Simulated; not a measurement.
# Ba3Cr2O8, PBE: a self-consistent calculation at fixed positions

Program: an electronic-structure code (development build), plane waves with its own PAW datasets. The cell is disordered. It was generated, and needn't be a real material.

## Input

Lengths are in Å, energies in eV and positions fractional. Keys for the starting density, mixing and convergence are left out.

```yaml
crystal:
  lattice:
    - [5.926969, 0.462766, 0.146016]
    - [-0.204818, 5.531637, -1.151084]
    - [0.734527, -0.877375, 6.999648]
  atoms:
    - { symbol: Ba, position: [0.077052, 0.789366, 0.224275] }
    - { symbol: Ba, position: [0.323217, 0.150202, 0.730354] }
    - { symbol: Ba, position: [0.747106, 0.389963, 0.442125] }
    - { symbol: Cr, position: [0.600382, 0.602909, 0.098144] }
    - { symbol: Cr, position: [0.728475, 0.9515, 0.928203] }
    - { symbol: O, position: [0.149379, 0.281417, 0.123712] }
    - { symbol: O, position: [0.385307, 0.689801, 0.442223] }
    - { symbol: O, position: [0.462875, 0.248235, 0.124501] }
    - { symbol: O, position: [0.205054, 0.590154, 0.615333] }
    - { symbol: O, position: [0.63427, 0.849798, 0.415922] }
    - { symbol: O, position: [0.209223, 0.368274, 0.373892] }
    - { symbol: O, position: [0.506272, 0.638218, 0.810172] }
    - { symbol: O, position: [0.093446, 0.80738, 0.849527] }
kpoints:
  mp_grid: { grid: [3, 4, 3], shift: [0.5, 0.5, 0.0] }
magnetization:
  spin_polarized: false
scf:
  occupations: { method: fermi_dirac }
  lower_state_search: "off"
hamiltonian:
  pseudopotentials: { kind: paw }
  xc: pbe
basis:
  ecutwfc: 420
```

## Result

- Free energy: -29128.8324 eV per cell, -2240.6794 eV per atom (its zero depends on the PAW datasets)
- Energy extrapolated to zero smearing: -29128.5872 eV per cell
- Valence electrons: 106
- k-points at the start of the run: 18
- Spin: not polarised

Electrons near each atom are the smooth valence density's integral over a sphere (radii in Å: Ba 1.40, Cr 1.40, O 0.95). The spheres may overlap, only waves up to 11 Å⁻¹ are summed, and the values aren't ionic charges.

| Atom | Electrons |
|---|---|
| Ba 1 | 7.42 |
| Ba 2 | 7.38 |
| Ba 3 | 7.39 |
| Cr 4 | 12.97 |
| Cr 5 | 12.92 |
| O 6 | 5.43 |
| O 7 | 5.44 |
| O 8 | 5.43 |
| O 9 | 5.41 |
| O 10 | 5.50 |
| O 11 | 5.43 |
| O 12 | 5.46 |
| O 13 | 5.45 |

Long-wave Fourier components of the smooth valence density, as its integral over the cell times exp(-iG·r), in electrons:

| h k l | d, Å | Re | Im |
|---|---|---|---|
| 0 0 1 | 6.643 | 10.1 | -7.80 |
| 1 0 0 | 5.887 | -16.7 | -2.00 |
| 0 1 0 | 5.329 | -7.49 | 14.7 |
| 0 1 -1 | 5.057 | 15.0 | -8.41 |
| 1 0 1 | 4.739 | -0.99 | 11.9 |
| 1 0 -1 | 4.134 | -5.71 | 11.4 |
| 1 1 0 | 4.114 | -2.08 | 4.57 |
| 1 -1 1 | 3.894 | 16.6 | -9.26 |
| 1 -1 0 | 3.806 | 15.6 | 12.2 |
| 1 1 -1 | 3.781 | 4.53 | 1.69 |
| 0 1 1 | 3.612 | 3.67 | 11.7 |
| 0 1 -2 | 3.365 | 9.58 | -11.7 |
| 0 0 2 | 3.321 | 6.25 | 4.42 |
| 1 1 1 | 3.270 | -7.40 | 6.49 |

This state isn't known to be the ground state.
